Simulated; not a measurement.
# Mg2F2O6, a composed functional: a self-consistent calculation at fixed positions

Program: an electronic-structure code (development build), plane waves with its own PAW datasets. The cell is a known structure type with other elements put in, at an estimated volume. It was generated, and needn't be a real material.

## Input

Lengths are in Å, energies in eV and positions fractional. Keys for the starting density, mixing and convergence are left out.

```yaml
crystal:
  lattice:
    - [4.849616, 0.0, 0.0]
    - [-2.424808, 4.199891, 0.0]
    - [0.0, -2.799924, 5.237282]
  atoms:
    - { symbol: Mg, position: [0.0, 0.0, 0.0] }
    - { symbol: Mg, position: [0.5, 0.0, 0.5] }
    - { symbol: F, position: [0.25, 0.5, 0.75] }
    - { symbol: F, position: [0.75, 0.5, 0.25] }
    - { symbol: O, position: [0.5267, 0.5, 0.75] }
    - { symbol: O, position: [0.25, 0.7767, 0.75] }
    - { symbol: O, position: [0.9733, 0.2233, 0.75] }
    - { symbol: O, position: [0.4733, 0.5, 0.25] }
    - { symbol: O, position: [0.75, 0.2233, 0.25] }
    - { symbol: O, position: [0.0267, 0.7767, 0.25] }
kpoints:
  mp_grid: { grid: [3, 3, 2], shift: [0, 0, 0] }
magnetization:
  spin_polarized: false
scf:
  occupations: { method: fermi_dirac }
hamiltonian:
  pseudopotentials: { kind: paw }
  xc:
    exchange: hjs_pbesol
    correlation: pbesol
    exx: { coeff: 0.248, omega: 0.173 }
basis:
  ecutwfc: 420
```

## Result

The hybrid ran on the mesh above. Its free energy and density were then corrected to a 5×5×4 mesh, by adding the change that a PBEsol run showed between the two meshes.

- Free energy: -8780.6871 eV per cell, -878.0687 eV per atom (its zero depends on the PAW datasets)
- Valence electrons: 70
- k-points at the start of the run: 8
- Spin: not polarised

Electrons near each atom are the smooth valence density's integral over a sphere (radii in Å: Mg 1.40, F 0.96, O 0.95). The spheres may overlap, only waves up to 11 Å⁻¹ are summed, and the values aren't ionic charges.

| Atom | Electrons |
|---|---|
| Mg 1 | 9.09 |
| Mg 2 | 9.09 |
| F 3 | 7.40 |
| F 4 | 7.40 |
| O 5 | 5.85 |
| O 6 | 5.85 |
| O 7 | 5.85 |
| O 8 | 5.85 |
| O 9 | 5.85 |
| O 10 | 5.85 |

Long-wave Fourier components of the smooth valence density, as its integral over the cell times exp(-iG·r), in electrons:

| h k l | d, Å | Re | Im |
|---|---|---|---|
| 0 1 0 | 3.704 | -2.15 | 0.00 |
| 1 0 -1 | 3.704 | -2.15 | 0.00 |
| 1 -1 1 | 3.704 | -2.15 | 0.00 |
| 0 1 -2 | 2.869 | 29.0 | 0.00 |
| 1 0 1 | 2.869 | 29.0 | 0.00 |
| 1 -1 -1 | 2.869 | 29.0 | 0.00 |
| 0 0 2 | 2.619 | -19.3 | 0.00 |
| 1 1 -1 | 2.425 | 11.8 | 0.00 |
| 1 -2 1 | 2.425 | 11.8 | 0.00 |
| 2 -1 0 | 2.425 | 11.8 | 0.00 |
| 1 1 -2 | 2.200 | -15.6 | 0.00 |
| 1 -2 2 | 2.200 | 15.6 | 0.00 |
| 1 1 0 | 2.200 | 15.6 | 0.00 |
| 1 -2 0 | 2.200 | -15.6 | 0.00 |

This state isn't known to be the ground state.
